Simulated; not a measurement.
# GdO2Rb, r2SCAN: a self-consistent calculation at fixed positions

Program: an electronic-structure code (development build), plane waves with its own PAW datasets. The cell is disordered. It was generated, and needn't be a real material.

## Input

Lengths are in Å, energies in eV and positions fractional. Keys for the starting density, mixing and convergence are left out.

```yaml
crystal:
  lattice:
    - [4.111671, 0.855331, -0.145566]
    - [-0.095542, 4.484472, -0.468173]
    - [-0.613302, 0.663196, 4.231856]
  atoms:
    - { symbol: Gd, position: [0.89845, 0.052256, 0.412697] }
    - { symbol: O, position: [0.697807, 0.592448, 0.312482] }
    - { symbol: O, position: [0.522174, 0.938524, 0.826275] }
    - { symbol: Rb, position: [0.22175, 0.470305, 0.934292] }
kpoints:
  mp_grid: { grid: [5, 4, 4], shift: [0.0, 0.5, 0.5] }
magnetization:
  spin_polarized: false
scf:
  occupations: { method: methfessel_paxton, width: 0.1195 }
hamiltonian:
  pseudopotentials: { kind: paw }
  xc: r2scan
basis:
  ecutwfc: 500
```

## Result

- Free energy: -13754.2251 eV per cell, -3438.5563 eV per atom (its zero depends on the PAW datasets)
- Energy extrapolated to zero smearing: -13754.2236 eV per cell
- Valence electrons: 39
- k-points at the start of the run: 40
- Spin: not polarised

Electrons near each atom are the smooth valence density's integral over a sphere (radii in Å: Gd 1.40, O 0.95, Rb 1.40). The spheres may overlap, only waves up to 11 Å⁻¹ are summed, and the values aren't ionic charges.

| Atom | Electrons |
|---|---|
| Gd 1 | 15.70 |
| O 2 | 5.55 |
| O 3 | 5.49 |
| Rb 4 | 7.58 |

Long-wave Fourier components of the smooth valence density, as its integral over the cell times exp(-iG·r), in electrons:

| h k l | d, Å | Re | Im |
|---|---|---|---|
| 0 1 0 | 4.417 | 7.20 | -0.36 |
| 0 0 1 | 4.269 | -5.49 | -4.65 |
| 1 0 0 | 4.080 | 4.32 | 7.96 |
| 1 1 0 | 3.339 | 3.15 | 1.96 |
| 1 0 -1 | 3.207 | -17.3 | -4.03 |
| 0 1 1 | 3.204 | -10.2 | 2.48 |
| 0 1 -1 | 2.951 | -8.04 | 1.46 |
| 1 0 1 | 2.746 | 0.20 | -16.0 |
| 1 -1 0 | 2.742 | 5.18 | 11.1 |
| 1 1 -1 | 2.716 | -7.83 | 9.78 |
| 1 1 1 | 2.552 | -12.4 | -5.98 |
| 1 -1 -1 | 2.489 | -5.69 | 6.82 |
| 0 2 0 | 2.208 | 12.2 | -4.54 |
| 1 -1 1 | 2.160 | -7.00 | -8.74 |

This state isn't known to be the ground state.
